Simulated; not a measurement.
# HgS2Cl2, PBE: a self-consistent calculation at fixed positions

Program: an electronic-structure code (development build), plane waves with its own PAW datasets. The cell is a known structure type with other elements put in, then strained and with its atoms displaced. It was generated, and needn't be a real material.

## Input

Lengths are in Å, energies in eV and positions fractional. Keys for the starting density, mixing and convergence are left out.

```yaml
crystal:
  lattice:
    - [4.47035, 4.338483, 0.025355]
    - [4.403352, -4.271485, -0.026804]
    - [0.000725, -0.02608, -4.482926]
  atoms:
    - { symbol: Hg, position: [0.977121, 0.970005, 0.008286] }
    - { symbol: S, position: [0.248381, 0.774295, 0.022] }
    - { symbol: S, position: [0.760849, 0.259575, 0.966155] }
    - { symbol: Cl, position: [0.243303, 0.227475, 0.5039] }
    - { symbol: Cl, position: [0.753765, 0.740465, 0.476565] }
kpoints:
  mp_grid: { grid: [3, 3, 4], shift: [0.5, 0.0, 0.0] }
magnetization:
  spin_polarized: false
scf:
  occupations: { method: gaussian, width: 0.2219 }
  lower_state_search: "off"
hamiltonian:
  pseudopotentials: { kind: paw }
  xc: pbe
basis:
  ecutwfc: 420
```

## Result

- Free energy: -17771.9464 eV per cell, -3554.3893 eV per atom (its zero depends on the PAW datasets)
- Energy extrapolated to zero smearing: -17771.8049 eV per cell
- Valence electrons: 46
- k-points at the start of the run: 19
- Spin: not polarised

Electrons near each atom are the smooth valence density's integral over a sphere (radii in Å: Hg 1.40, S 1.32, Cl 1.28). The spheres may overlap, only waves up to 11 Å⁻¹ are summed, and the values aren't ionic charges.

| Atom | Electrons |
|---|---|
| Hg 1 | 18.99 |
| S 2 | 5.32 |
| S 3 | 5.05 |
| Cl 4 | 5.97 |
| Cl 5 | 6.01 |

Long-wave Fourier components of the smooth valence density, as its integral over the cell times exp(-iG·r), in electrons:

| h k l | d, Å | Re | Im |
|---|---|---|---|
| 1 0 0 | 6.226 | 18.1 | 2.50 |
| 0 1 0 | 6.132 | 18.1 | 3.26 |
| 0 0 1 | 4.483 | 13.4 | -1.16 |
| 1 1 0 | 4.436 | 12.6 | 2.92 |
| 1 -1 0 | 4.304 | 17.7 | -2.22 |
| 1 0 -1 | 3.652 | 14.4 | 2.69 |
| 0 1 1 | 3.634 | 15.9 | 1.89 |
| 1 0 1 | 3.624 | 13.7 | 1.30 |
| 0 1 -1 | 3.604 | 11.8 | 3.40 |
| 1 1 1 | 3.154 | 25.1 | 4.31 |
| 1 1 -1 | 3.152 | 24.6 | 4.26 |
| 1 -1 -1 | 3.123 | 0.48 | 0.98 |
| 2 0 0 | 3.113 | -0.23 | 3.77 |
| 1 -1 1 | 3.087 | 0.31 | -1.62 |

This state isn't known to be the ground state.
